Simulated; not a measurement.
# TiNaS2, PBE with spin-orbit coupling: a self-consistent calculation at fixed positions

Program: an electronic-structure code (development build), plane waves with its own PAW datasets. The cell is strained, with displaced atoms. It was generated, and needn't be a real material.

## Input

Lengths are in Å, energies in eV and positions fractional. Keys for the starting density, mixing and convergence are left out.

```yaml
crystal:
  lattice:
    - [1.668723, 3.014266, 0.004449]
    - [-1.739385, 3.055062, 0.010016]
    - [-1.726838, 1.048464, 6.925245]
  atoms:
    - { symbol: Ti, position: [0.021237, 0.963385, 0.001326], spin: 1, spin_axis: [0.48434, 0.87488, 0.00129] }
    - { symbol: Na, position: [0.499588, 0.017962, 0.485092] }
    - { symbol: S, position: [0.279656, 0.444512, 0.836208] }
    - { symbol: S, position: [0.747081, 0.515707, 0.192801] }
kpoints:
  mp_grid: { grid: [6, 6, 3], shift: [0.5, 0.0, 0.5] }
magnetization:
  noncollinear: true
  spin_orbit: true
scf:
  occupations: { method: gaussian, width: 0.0702 }
hamiltonian:
  pseudopotentials: { kind: paw_fr }
  xc: pbe
basis:
  ecutwfc: 420
```

## Result

- Free energy: -5794.8754 eV per cell, -1448.7189 eV per atom (its zero depends on the PAW datasets)
- Energy extrapolated to zero smearing: -5794.8718 eV per cell
- Valence electrons: 33
- k-points at the start of the run: 108
- Spin: spinor wavefunctions
- Total spin moment of the cell: about (0.3, 0.6, 0.0) μB

Electrons near each atom are the smooth valence density's integral over a sphere (radii in Å: Ti 1.40, Na 1.40, S 1.32). The spheres may overlap, only waves up to 11 Å⁻¹ are summed, and the values aren't ionic charges. The spin moments are the program's own, under a smooth weight round each atom that overlaps its neighbours', so an atom can show some of a neighbour's spin and they needn't add up to the total.

| Atom | Electrons | Spin moment (x, y, z), μB |
|---|---|---|
| Ti 1 | 11.48 | 0.20, 0.37, 0.00 |
| Na 2 | 8.26 | 0.00, 0.01, 0.00 |
| S 3 | 5.64 | 0.02, 0.04, 0.00 |
| S 4 | 5.56 | 0.01, 0.02, 0.00 |

Long-wave Fourier components of the smooth valence density, as its integral over the cell times exp(-iG·r), in electrons:

| h k l | d, Å | Re | Im |
|---|---|---|---|
| 0 0 1 | 6.920 | 6.99 | -1.29 |
| 0 0 2 | 3.460 | 10.8 | 1.95 |
| 1 1 0 | 3.000 | 0.04 | 1.42 |
| 0 1 1 | 2.973 | -0.74 | 1.71 |
| 1 1 1 | 2.916 | 8.86 | 0.79 |
| 1 0 0 | 2.912 | -0.01 | -0.93 |
| 0 1 0 | 2.879 | 8.55 | 0.28 |
| 1 0 -1 | 2.830 | 8.85 | -1.52 |
| 1 1 -1 | 2.614 | 16.0 | -0.12 |
| 0 1 2 | 2.604 | 15.7 | 1.65 |
| 1 0 1 | 2.559 | 15.7 | -0.89 |
| 1 1 2 | 2.455 | -2.38 | 0.38 |
| 0 1 -1 | 2.427 | -2.09 | 2.24 |
| 1 0 -2 | 2.401 | -2.28 | 0.16 |

This state isn't known to be the ground state.
